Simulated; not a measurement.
# Gd2, a composed functional: a self-consistent calculation at fixed positions

Program: an electronic-structure code (development build), plane waves with its own PAW datasets. The cell is a slab in vacuum. It was generated, and needn't be a real material.

## Input

Lengths are in Å, energies in eV and positions fractional. Keys for the starting density, mixing and convergence are left out.

```yaml
crystal:
  lattice:
    - [5.753139, 0.0, 0.0]
    - [0.148782, 3.654635, 0.0]
    - [0.0, 0.0, 14.573132]
  atoms:
    - { symbol: Gd, position: [0.247152, 0.003743, 0.139703] }
    - { symbol: Gd, position: [0.752986, 0.502284, 0.0701] }
kpoints:
  mp_grid: { grid: [3, 5, 1], shift: [0.5, 0.5, 0.0] }
magnetization:
  spin_polarized: false
scf:
  occupations: { method: fermi_dirac }
  lower_state_search: standard
hamiltonian:
  pseudopotentials: { kind: paw }
  xc: { exchange: r2scan, correlation: pbesol }
basis:
  ecutwfc: 500
```

## Result

- Free energy: -18696.7517 eV per cell, -9348.3759 eV per atom (its zero depends on the PAW datasets)
- Energy extrapolated to zero smearing: -18696.6620 eV per cell
- Valence electrons: 36
- k-points at the start of the run: 8
- Spin: not polarised

Electrons near each atom are the smooth valence density's integral over a sphere (radii in Å: Gd 1.40). The spheres may overlap, only waves up to 11 Å⁻¹ are summed, and the values aren't ionic charges.

| Atom | Electrons |
|---|---|
| Gd 1 | 15.85 |
| Gd 2 | 15.84 |

Long-wave Fourier components of the smooth valence density, as its integral over the cell times exp(-iG·r), in electrons:

| h k l | d, Å | Re | Im |
|---|---|---|---|
| 0 0 1 | 14.573 | 27.0 | -20.9 |
| 0 0 2 | 7.287 | 7.30 | -28.3 |
| 1 0 0 | 5.748 | 0.56 | 0.00 |
| 1 0 1 | 5.347 | -4.44 | 3.44 |
| 1 0 -1 | 5.347 | 5.28 | 4.08 |
| 0 0 3 | 4.858 | -9.00 | -20.9 |
| 1 0 2 | 4.513 | -2.72 | 10.6 |
| 1 0 -2 | 4.513 | 2.96 | 11.5 |
| 1 0 3 | 3.710 | 5.81 | 13.5 |
| 1 0 -3 | 3.710 | -6.08 | 14.1 |
| 0 1 0 | 3.655 | 0.00 | -0.11 |
| 0 0 4 | 3.643 | -14.0 | -7.74 |
| 0 1 1 | 3.545 | -3.28 | -4.07 |
| 0 1 -1 | 3.545 | -3.00 | 4.02 |

This state isn't known to be the ground state.
